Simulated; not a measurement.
# Ce12Al4, r2SCAN +U: a self-consistent calculation at fixed positions

Program: an electronic-structure code (development build), plane waves with its own PAW datasets. The cell matches entry 1522358 of the Crystallography Open Database, at 1.000 times its volume per atom.

## Input

Lengths are in Å, energies in eV and positions fractional. Keys for the starting density, mixing and convergence are left out.

```yaml
crystal:
  lattice:
    - [12.458, 0.0, 0.0]
    - [0.0, 5.336, 0.0]
    - [0.03702, 0.0, 6.8419]
  atoms:
    - { symbol: Ce, position: [0.652, 0.25, 0.495] }
    - { symbol: Ce, position: [0.348, 0.75, 0.505] }
    - { symbol: Ce, position: [0.19, 0.25, 0.044] }
    - { symbol: Ce, position: [0.81, 0.75, 0.956] }
    - { symbol: Ce, position: [0.435, 0.25, 0.791] }
    - { symbol: Ce, position: [0.565, 0.75, 0.209] }
    - { symbol: Al, position: [0.158, 0.25, 0.5] }
    - { symbol: Al, position: [0.842, 0.75, 0.5] }
    - { symbol: Ce, position: [0.937, 0.25, 0.218] }
    - { symbol: Ce, position: [0.063, 0.75, 0.782] }
    - { symbol: Al, position: [0.69, 0.25, 0.95] }
    - { symbol: Al, position: [0.31, 0.75, 0.05] }
    - { symbol: Ce, position: [0.402, 0.25, 0.265] }
    - { symbol: Ce, position: [0.598, 0.75, 0.735] }
    - { symbol: Ce, position: [0.929, 0.25, 0.736] }
    - { symbol: Ce, position: [0.071, 0.75, 0.264] }
kpoints:
  mp_grid: { grid: [2, 4, 3], shift: [0.0, 0.5, 0.5] }
magnetization:
  spin_polarized: false
scf:
  occupations: { method: cold, width: 0.0155 }
hamiltonian:
  pseudopotentials: { kind: paw }
  xc: r2scan
  hubbard:
    projectors: all-electron-ortho-atomic
    sites: [{ species: Ce, l: f, u_eff: 4.3 }]
basis:
  ecutwfc: 500
```

## Result

- Free energy: -81218.1464 eV per cell, -5076.1342 eV per atom (its zero depends on the PAW datasets)
- Energy extrapolated to zero smearing: -81218.1460 eV per cell
- Valence electrons: 156
- k-points at the start of the run: 12 (the crystal's symmetry wasn't imposed)
- Spin: not polarised

Electrons near each atom are the smooth valence density's integral over a sphere (radii in Å: Ce 1.40, Al 1.40). The spheres may overlap, only waves up to 11 Å⁻¹ are summed, and the values aren't ionic charges.

| Atom | Electrons |
|---|---|
| Ce 1 | 9.37 |
| Ce 2 | 9.37 |
| Ce 3 | 9.43 |
| Ce 4 | 9.43 |
| Ce 5 | 9.38 |
| Ce 6 | 9.38 |
| Al 7 | 1.89 |
| Al 8 | 1.89 |
| Ce 9 | 9.39 |
| Ce 10 | 9.39 |
| Al 11 | 1.99 |
| Al 12 | 1.99 |
| Ce 13 | 9.50 |
| Ce 14 | 9.50 |
| Ce 15 | 9.42 |
| Ce 16 | 9.42 |

Eigenvalues of the Hubbard occupation matrices (for one spin):

- Ce 1 4f: 0.00 0.01 0.01 0.01 0.01 0.02 0.39
- Ce 2 4f: 0.00 0.01 0.01 0.01 0.01 0.02 0.39
- Ce 3 4f: 0.01 0.01 0.01 0.01 0.01 0.02 0.32
- Ce 4 4f: 0.01 0.01 0.01 0.01 0.01 0.02 0.32
- Ce 5 4f: 0.00 0.01 0.01 0.01 0.01 0.01 0.37
- Ce 6 4f: 0.00 0.01 0.01 0.01 0.01 0.01 0.37
- Ce 9 4f: 0.00 0.01 0.01 0.01 0.01 0.02 0.38
- Ce 10 4f: 0.00 0.01 0.01 0.01 0.01 0.02 0.38
- Ce 13 4f: 0.01 0.01 0.01 0.01 0.02 0.02 0.34
- Ce 14 4f: 0.01 0.01 0.01 0.01 0.02 0.02 0.34
- Ce 15 4f: 0.01 0.01 0.01 0.01 0.02 0.02 0.36
- Ce 16 4f: 0.01 0.01 0.01 0.01 0.02 0.02 0.36

Long-wave Fourier components of the smooth valence density, as its integral over the cell times exp(-iG·r), in electrons:

| h k l | d, Å | Re | Im |
|---|---|---|---|
| 1 0 0 | 12.458 | -1.69 | 0.00 |
| 0 0 1 | 6.842 | 4.40 | 0.00 |
| 2 0 0 | 6.229 | 19.3 | 0.00 |
| 1 0 1 | 6.011 | 2.43 | 0.00 |
| 1 0 -1 | 5.983 | 22.4 | 0.00 |
| 1 1 0 | 4.905 | -4.18 | 0.00 |
| 1 -1 0 | 4.905 | 4.18 | 0.00 |
| 2 0 1 | 4.619 | -3.31 | 0.00 |
| 2 0 -1 | 4.594 | -2.93 | 0.00 |
| 0 1 1 | 4.208 | -3.66 | 0.02 |
| 0 1 -1 | 4.208 | 3.66 | -0.02 |
| 3 0 0 | 4.153 | 8.29 | 0.00 |
| 2 1 0 | 4.052 | 16.7 | 0.00 |
| 2 -1 0 | 4.052 | -16.7 | 0.00 |

This state isn't known to be the ground state.
